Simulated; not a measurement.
# Cu2Al6V2, a composed functional: a self-consistent calculation at fixed positions

Program: an electronic-structure code (development build), plane waves with its own PAW datasets. The cell is a known structure type with other elements put in, at an estimated volume. It was generated, and needn't be a real material.

## Input

Lengths are in Å, energies in eV and positions fractional. Keys for the starting density, mixing and convergence are left out.

```yaml
crystal:
  lattice:
    - [2.854355, 4.943885, 0.0]
    - [-2.854355, 4.943885, 0.0]
    - [0.0, -3.295924, 5.396984]
  atoms:
    - { symbol: Cu, position: [0.14183, 0.14183, 0.42549] }
    - { symbol: Cu, position: [0.85817, 0.85817, 0.57451] }
    - { symbol: Al, position: [0.44695, 0.71405, 0.2295] }
    - { symbol: Al, position: [0.0685, 0.44695, 0.2295] }
    - { symbol: Al, position: [0.71405, 0.0685, 0.2295] }
    - { symbol: Al, position: [0.55305, 0.28595, 0.7705] }
    - { symbol: Al, position: [0.9315, 0.55305, 0.7705] }
    - { symbol: Al, position: [0.28595, 0.9315, 0.7705] }
    - { symbol: V, position: [0.35471, 0.35471, 0.06413] }
    - { symbol: V, position: [0.64529, 0.64529, 0.93587] }
kpoints:
  mp_grid: { grid: [2, 2, 2], shift: [0, 0, 0] }
magnetization:
  spin_polarized: false
scf:
  occupations: { method: fermi_dirac }
hamiltonian:
  pseudopotentials: { kind: paw }
  xc: { preset: r2scan0, exx: 0.257 }
basis:
  ecutwfc: 500
```

## Result

The hybrid ran on the mesh above. Its free energy and density were then corrected to a 4×4×4 mesh, by adding the change that an r2SCAN run showed between the two meshes.

- Free energy: -22315.0106 eV per cell, -2231.5011 eV per atom (its zero depends on the PAW datasets)
- Valence electrons: 82
- k-points at the start of the run: 4
- Spin: not polarised

Electrons near each atom are the smooth valence density's integral over a sphere (radii in Å: Cu 1.40, Al 1.40, V 1.40). The spheres may overlap, only waves up to 11 Å⁻¹ are summed, and the values aren't ionic charges.

| Atom | Electrons |
|---|---|
| Cu 1 | 18.81 |
| Cu 2 | 18.81 |
| Al 3 | 2.64 |
| Al 4 | 2.64 |
| Al 5 | 2.64 |
| Al 6 | 2.64 |
| Al 7 | 2.64 |
| Al 8 | 2.64 |
| V 9 | 13.27 |
| V 10 | 13.27 |

Long-wave Fourier components of the smooth valence density, as its integral over the cell times exp(-iG·r), in electrons:

| h k l | d, Å | Re | Im |
|---|---|---|---|
| 0 0 1 | 5.397 | -8.75 | 0.00 |
| 0 1 0 | 4.728 | 7.22 | 0.00 |
| 1 0 0 | 4.728 | 7.22 | 0.00 |
| 1 1 -1 | 4.728 | 7.22 | 0.00 |
| 0 1 -1 | 4.219 | -12.8 | 0.00 |
| 1 0 -1 | 4.219 | -12.8 | 0.00 |
| 1 1 0 | 4.219 | -12.8 | 0.00 |
| 0 1 1 | 3.132 | -42.2 | 0.00 |
| 1 0 1 | 3.132 | -42.2 | 0.00 |
| 1 1 -2 | 3.132 | -42.2 | 0.00 |
| 1 2 -1 | 2.854 | 43.8 | 0.00 |
| 1 -1 0 | 2.854 | 43.8 | 0.00 |
| 2 1 -1 | 2.854 | 43.8 | 0.00 |
| 0 1 -2 | 2.709 | -4.78 | 0.00 |

This state isn't known to be the ground state.
